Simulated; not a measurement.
# Al11Mn4Be, PBE: a self-consistent calculation at fixed positions

Program: an electronic-structure code (development build), plane waves with its own PAW datasets. The cell is a crystal's, with a point defect. It was generated, and needn't be a real material.

## Input

Lengths are in Å, energies in eV and positions fractional. Keys for the starting density, mixing and convergence are left out.

```yaml
crystal:
  lattice:
    - [5.279786, -0.0662, 0.028186]
    - [-2.505204, 8.298097, -0.099985]
    - [-0.921259, -0.219839, 4.98182]
  atoms:
    - { symbol: Al, position: [0.717804, 0.365557, 0.188613] }
    - { symbol: Al, position: [0.28531, 0.630855, 0.812819] }
    - { symbol: Al, position: [0.011912, 0.998682, 0.01323] }
    - { symbol: Al, position: [0.901341, 0.113572, 0.472411] }
    - { symbol: Al, position: [0.129932, 0.886012, 0.51279] }
    - { symbol: Mn, position: [0.85406, 0.402415, 0.712707] }
    - { symbol: Mn, position: [0.155171, 0.59465, 0.304368] }
    - { symbol: Al, position: [0.176664, 0.323301, 0.0524] }
    - { symbol: Al, position: [0.837108, 0.680311, 0.927438] }
    - { symbol: Al, position: [0.542128, 0.120241, 0.834394] }
    - { symbol: Al, position: [0.452805, 0.861537, 0.134617] }
    - { symbol: Mn, position: [0.390833, 0.144127, 0.331109] }
    - { symbol: Mn, position: [0.60851, 0.853794, 0.643605] }
    - { symbol: Al, position: [0.335377, 0.3759, 0.577671] }
    - { symbol: Al, position: [0.656964, 0.631585, 0.41626] }
    - { symbol: Be, position: [0.785681, 0.788576, 0.243793] }
kpoints:
  mp_grid: { grid: [4, 2, 4], shift: [0.5, 0.5, 0.5] }
magnetization:
  spin_polarized: false
scf:
  occupations: { method: fermi_dirac }
  lower_state_search: "off"
hamiltonian:
  pseudopotentials: { kind: paw }
  xc: pbe
basis:
  ecutwfc: 420
```

## Result

- Free energy: -21598.0329 eV per cell, -1349.8771 eV per atom (its zero depends on the PAW datasets)
- Energy extrapolated to zero smearing: -21597.8638 eV per cell
- Valence electrons: 95
- k-points at the start of the run: 16
- Spin: not polarised

Electrons near each atom are the smooth valence density's integral over a sphere (radii in Å: Al 1.40, Mn 1.40, Be 1.31). The spheres may overlap, only waves up to 11 Å⁻¹ are summed, and the values aren't ionic charges.

| Atom | Electrons |
|---|---|
| Al 1 | 2.43 |
| Al 2 | 2.52 |
| Al 3 | 2.46 |
| Al 4 | 2.21 |
| Al 5 | 2.49 |
| Mn 6 | 14.68 |
| Mn 7 | 14.70 |
| Al 8 | 2.37 |
| Al 9 | 2.58 |
| Al 10 | 2.25 |
| Al 11 | 2.51 |
| Mn 12 | 14.95 |
| Mn 13 | 14.96 |
| Al 14 | 2.41 |
| Al 15 | 2.90 |
| Be 16 | 3.15 |

Long-wave Fourier components of the smooth valence density, as its integral over the cell times exp(-iG·r), in electrons:

| h k l | d, Å | Re | Im |
|---|---|---|---|
| 0 1 0 | 8.253 | -4.93 | 1.88 |
| 0 0 1 | 4.984 | -20.1 | -2.17 |
| 1 -1 0 | 4.967 | -19.9 | 1.00 |
| 1 0 0 | 4.949 | -4.61 | 0.33 |
| 0 1 -1 | 4.378 | -0.21 | -0.46 |
| 0 1 1 | 4.163 | -4.35 | -3.20 |
| 0 2 0 | 4.127 | 0.97 | 0.65 |
| 1 0 -1 | 3.889 | 34.7 | -0.95 |
| 1 -1 -1 | 3.818 | 16.6 | -0.25 |
| 1 -2 0 | 3.791 | 40.1 | -2.53 |
| 1 1 0 | 3.767 | -23.2 | 0.02 |
| 1 -1 1 | 3.279 | -6.91 | -3.76 |
| 1 1 -1 | 3.279 | -12.9 | -1.73 |
| 0 2 -1 | 3.271 | 35.4 | -0.84 |

This state isn't known to be the ground state.
